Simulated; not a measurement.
# ReBr5K2, PBE: a self-consistent calculation at fixed positions

Program: an electronic-structure code (development build), plane waves with its own PAW datasets. The cell is a crystal's, with a point defect. It was generated, and needn't be a real material.

## Input

Lengths are in Å, energies in eV and positions fractional. Keys for the starting density, mixing and convergence are left out.

```yaml
crystal:
  lattice:
    - [-0.02781, 5.163927, 5.239797]
    - [5.179472, 0.00024, 5.211746]
    - [5.196342, 5.152746, -0.01663]
  atoms:
    - { symbol: Re, position: [0.98942, 0.006198, 0.997608] }
    - { symbol: Br, position: [0.779466, 0.224858, 0.237771] }
    - { symbol: Br, position: [0.231639, 0.786007, 0.212054] }
    - { symbol: Br, position: [0.236252, 0.771963, 0.730128] }
    - { symbol: Br, position: [0.785204, 0.238151, 0.752595] }
    - { symbol: Br, position: [0.787736, 0.778361, 0.229234] }
    - { symbol: K, position: [0.280744, 0.243829, 0.217925] }
    - { symbol: K, position: [0.747266, 0.740834, 0.777028] }
kpoints:
  mp_grid: { grid: [3, 3, 3], shift: [0.5, 0.0, 0.5] }
magnetization:
  spin_polarized: false
scf:
  occupations: { method: fermi_dirac }
  lower_state_search: "off"
hamiltonian:
  pseudopotentials: { kind: paw }
  xc: pbe
basis:
  ecutwfc: 420
```

## Result

- Free energy: -27864.7395 eV per cell, -3483.0924 eV per atom (its zero depends on the PAW datasets)
- Energy extrapolated to zero smearing: -27864.5866 eV per cell
- Valence electrons: 68
- k-points at the start of the run: 14
- Spin: not polarised

Electrons near each atom are the smooth valence density's integral over a sphere (radii in Å: Re 1.40, Br 1.40, K 1.40). The spheres may overlap, only waves up to 11 Å⁻¹ are summed, and the values aren't ionic charges.

| Atom | Electrons |
|---|---|
| Re 1 | 14.01 |
| Br 2 | 6.21 |
| Br 3 | 6.24 |
| Br 4 | 6.10 |
| Br 5 | 6.26 |
| Br 6 | 6.31 |
| K 7 | 7.78 |
| K 8 | 7.78 |

Long-wave Fourier components of the smooth valence density, as its integral over the cell times exp(-iG·r), in electrons:

| h k l | d, Å | Re | Im |
|---|---|---|---|
| 1 0 0 | 6.027 | 15.8 | 6.34 |
| 0 0 1 | 6.010 | 17.3 | -5.32 |
| 1 1 1 | 5.985 | 14.6 | 6.06 |
| 0 1 0 | 5.985 | 16.8 | 5.11 |
| 1 1 0 | 5.234 | 14.5 | 1.26 |
| 0 1 1 | 5.202 | 3.40 | -2.22 |
| 1 0 1 | 5.158 | 3.48 | 1.39 |
| 1 0 -1 | 3.705 | 17.5 | 0.76 |
| 2 1 1 | 3.678 | 18.4 | 2.45 |
| 1 2 1 | 3.674 | 18.1 | 0.86 |
| 0 1 -1 | 3.670 | 17.9 | 1.84 |
| 1 -1 0 | 3.667 | 10.2 | -0.51 |
| 1 1 2 | 3.659 | 9.72 | -2.08 |
| 2 1 0 | 3.160 | 11.0 | -2.28 |

This state isn't known to be the ground state.
